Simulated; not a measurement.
# Te2OsSc6, a composed functional: a self-consistent calculation at fixed positions

Program: an electronic-structure code (development build), plane waves with its own PAW datasets. The cell is strained, with displaced atoms. It was generated, and needn't be a real material.

## Input

Lengths are in Å, energies in eV and positions fractional. Keys for the starting density, mixing and convergence are left out.

```yaml
crystal:
  lattice:
    - [7.815038, 0.032821, -0.03416]
    - [-3.879095, 6.774546, 0.069004]
    - [-0.017306, 0.030375, 3.947869]
  atoms:
    - { symbol: Te, position: [0.329154, 0.643231, 0.96388] }
    - { symbol: Te, position: [0.67174, 0.315763, 0.024777] }
    - { symbol: Os, position: [0.00444, 0.031809, 0.519093] }
    - { symbol: Sc, position: [0.621613, 0.977421, 0.515735] }
    - { symbol: Sc, position: [0.365138, 0.364246, 0.499022] }
    - { symbol: Sc, position: [0.993178, 0.615939, 0.486435] }
    - { symbol: Sc, position: [0.226879, 0.008121, 0.022365] }
    - { symbol: Sc, position: [0.773266, 0.779741, 0.008782] }
    - { symbol: Sc, position: [0.993876, 0.249279, 0.046222] }
kpoints:
  mp_grid: { grid: [3, 3, 5], shift: [0.5, 0.5, 0.0] }
magnetization:
  spin_polarized: false
scf:
  occupations: { method: gaussian, width: 0.2878 }
  lower_state_search: "off"
hamiltonian:
  pseudopotentials: { kind: paw }
  xc: { exchange: { slater: 0.71, rpw86: 0.29 }, correlation: pbe }
basis:
  ecutwfc: 420
```

## Result

- Free energy: -37405.8123 eV per cell, -4156.2014 eV per atom (its zero depends on the PAW datasets)
- Energy extrapolated to zero smearing: -37405.6291 eV per cell
- Valence electrons: 114
- k-points at the start of the run: 23
- Spin: not polarised

Electrons near each atom are the smooth valence density's integral over a sphere (radii in Å: Te 1.40, Os 1.40, Sc 1.40). The spheres may overlap, only waves up to 11 Å⁻¹ are summed, and the values aren't ionic charges.

| Atom | Electrons |
|---|---|
| Te 1 | 14.18 |
| Te 2 | 14.17 |
| Os 3 | 14.96 |
| Sc 4 | 9.49 |
| Sc 5 | 9.52 |
| Sc 6 | 9.40 |
| Sc 7 | 9.63 |
| Sc 8 | 9.62 |
| Sc 9 | 9.80 |

Long-wave Fourier components of the smooth valence density, as its integral over the cell times exp(-iG·r), in electrons:

| h k l | d, Å | Re | Im |
|---|---|---|---|
| 1 0 0 | 6.798 | 9.71 | -0.13 |
| 0 1 0 | 6.790 | 7.10 | -4.89 |
| 1 -1 0 | 6.748 | 7.86 | 5.75 |
| 0 0 1 | 3.947 | 10.7 | -1.48 |
| 1 1 0 | 3.932 | 14.4 | 4.38 |
| 2 -1 0 | 3.907 | 15.7 | -7.60 |
| 1 -2 0 | 3.903 | 20.2 | 3.20 |
| 0 1 1 | 3.436 | -13.8 | 0.47 |
| 1 -1 -1 | 3.430 | -6.49 | -1.60 |
| 1 0 1 | 3.414 | -5.86 | -1.52 |
| 1 0 -1 | 3.414 | -10.9 | 3.31 |
| 2 0 0 | 3.399 | -1.38 | 0.58 |
| 0 2 0 | 3.395 | -0.12 | -2.77 |
| 0 1 -1 | 3.390 | -4.77 | -0.48 |

This state isn't known to be the ground state.
